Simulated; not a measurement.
# AuF5Ni, r2SCAN: a self-consistent calculation at fixed positions

Program: an electronic-structure code (development build), plane waves with its own PAW datasets. The cell is a known structure type with other elements put in, at an estimated volume. It was generated, and needn't be a real material.

## Input

Lengths are in Å, energies in eV and positions fractional. Keys for the starting density, mixing and convergence are left out.

```yaml
crystal:
  lattice:
    - [5.52530837, 0.0, 0.0]
    - [0.0320876, 4.96928477, 0.0]
    - [-0.5641087, -1.11510278, 3.48240149]
  atoms:
    - { symbol: Au, position: [0.0, 0.0, 0.0] }
    - { symbol: F, position: [0.1389, 0.2717, 0.8031] }
    - { symbol: F, position: [0.8611, 0.7283, 0.1969] }
    - { symbol: F, position: [0.5, 0.5, 0.5] }
    - { symbol: F, position: [0.686, 0.1416, 0.8871] }
    - { symbol: F, position: [0.314, 0.8584, 0.1129] }
    - { symbol: Ni, position: [0.5, 0.5, 0.0] }
kpoints:
  mp_grid: { grid: [4, 4, 5], shift: [0.5, 0.5, 0.5] }
magnetization:
  spin_polarized: true
scf:
  occupations: { method: fermi_dirac }
hamiltonian:
  pseudopotentials: { kind: paw }
  xc: r2scan
basis:
  ecutwfc: 500
```

## Result

- Free energy: -23054.2674 eV per cell, -3293.4668 eV per atom (its zero depends on the PAW datasets)
- Energy extrapolated to zero smearing: -23054.2666 eV per cell
- Valence electrons: 72
- k-points at the start of the run: 40
- Spin: collinear
- Total spin moment of the cell: about 2.0 μB

Electrons near each atom are the smooth valence density's integral over a sphere (radii in Å: Au 1.40, F 0.96, Ni 1.38). The spheres may overlap, only waves up to 11 Å⁻¹ are summed, and the values aren't ionic charges. The spin moments are the program's own, from other spheres that don't overlap.

| Atom | Electrons | Spin moment, μB |
|---|---|---|
| Au 1 | 18.32 | 0.02 |
| F 2 | 6.72 | 0.03 |
| F 3 | 6.72 | 0.03 |
| F 4 | 6.81 | 0.05 |
| F 5 | 6.76 | 0.03 |
| F 6 | 6.76 | 0.03 |
| Ni 7 | 17.66 | 1.67 |

Long-wave Fourier components of the smooth valence density, as its integral over the cell times exp(-iG·r), in electrons:

| h k l | d, Å | Re | Im |
|---|---|---|---|
| 1 0 0 | 5.456 | -3.46 | 0.00 |
| 0 1 0 | 4.733 | -0.58 | 0.00 |
| 1 -1 0 | 3.652 | 30.2 | 0.00 |
| 1 1 0 | 3.503 | 28.6 | 0.00 |
| 0 0 1 | 3.482 | 33.6 | 0.00 |
| 0 1 -1 | 3.332 | -7.18 | 0.00 |
| 1 0 -1 | 3.171 | 1.67 | 0.00 |
| 1 1 -1 | 3.011 | 21.0 | 0.00 |
| 1 0 1 | 2.745 | 3.36 | 0.00 |
| 2 0 0 | 2.728 | 19.7 | 0.00 |
| 1 -1 1 | 2.701 | 3.79 | 0.00 |
| 0 1 1 | 2.469 | 20.0 | 0.00 |
| 2 -1 0 | 2.408 | 3.27 | 0.00 |
| 1 -1 -1 | 2.371 | 19.4 | 0.00 |

This state isn't known to be the ground state.
